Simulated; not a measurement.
# Cl2Ba2Re2, PBE0: a self-consistent calculation at fixed positions

Program: an electronic-structure code (development build), plane waves with its own PAW datasets. The cell is a known structure type with other elements put in, at an estimated volume. It was generated, and needn't be a real material.

## Input

Lengths are in Å, energies in eV and positions fractional. Keys for the starting density, mixing and convergence are left out.

```yaml
crystal:
  lattice:
    - [4.57739553, 0.0, 0.0]
    - [0.0, 4.57739553, 0.0]
    - [0.0, 0.0, 7.54009798]
  atoms:
    - { symbol: Cl, position: [0.25, 0.25, 0.6526] }
    - { symbol: Cl, position: [0.75, 0.75, 0.3474] }
    - { symbol: Ba, position: [0.25, 0.25, 0.2091] }
    - { symbol: Ba, position: [0.75, 0.75, 0.7909] }
    - { symbol: Re, position: [0.75, 0.25, 0.0], spin: 2.0 }
    - { symbol: Re, position: [0.25, 0.75, 0.0], spin: 2.0 }
kpoints:
  mp_grid: { grid: [4, 4, 3], shift: [0, 0, 0] }
magnetization:
  spin_polarized: true
scf:
  occupations: { method: fermi_dirac }
hamiltonian:
  pseudopotentials: { kind: paw }
  xc: pbe0
basis:
  ecutwfc: 420
```

## Result

- Free energy: -35794.4777 eV per cell, -5965.7463 eV per atom (its zero depends on the PAW datasets)
- Energy extrapolated to zero smearing: -35794.4716 eV per cell
- Valence electrons: 64
- k-points at the start of the run: 12
- Spin: collinear
- Total spin moment of the cell: about 7.0 μB

Electrons near each atom are the smooth valence density's integral over a sphere (radii in Å: Cl 1.28, Ba 1.40, Re 1.40). The spheres may overlap, only waves up to 11 Å⁻¹ are summed, and the values aren't ionic charges. The spin moments are the program's own, from other spheres that don't overlap.

| Atom | Electrons | Spin moment, μB |
|---|---|---|
| Cl 1 | 6.20 | 0.11 |
| Cl 2 | 6.20 | 0.11 |
| Ba 3 | 7.66 | 0.19 |
| Ba 4 | 7.66 | 0.19 |
| Re 5 | 13.56 | 2.46 |
| Re 6 | 13.56 | 2.46 |

Long-wave Fourier components of the smooth valence density, as its integral over the cell times exp(-iG·r), in electrons:

| h k l | d, Å | Re | Im |
|---|---|---|---|
| 0 0 1 | 7.540 | 23.9 | 0.00 |
| 0 1 1 | 3.913 | -2.00 | 0.00 |
| 0 1 -1 | 3.913 | 2.00 | 0.00 |
| 1 0 1 | 3.913 | -2.00 | 0.00 |
| 1 0 -1 | 3.913 | 2.00 | 0.00 |
| 0 0 2 | 3.770 | 8.92 | 0.00 |
| 1 1 0 | 3.237 | 1.98 | 0.00 |
| 1 -1 0 | 3.237 | -1.98 | 0.00 |
| 1 1 1 | 2.974 | 18.6 | 0.00 |
| 1 1 -1 | 2.974 | 18.6 | 0.00 |
| 1 -1 1 | 2.974 | -18.6 | 0.00 |
| 1 -1 -1 | 2.974 | -18.6 | 0.00 |
| 0 1 2 | 2.910 | -9.51 | 0.00 |
| 0 1 -2 | 2.910 | 9.51 | 0.00 |

This state isn't known to be the ground state.
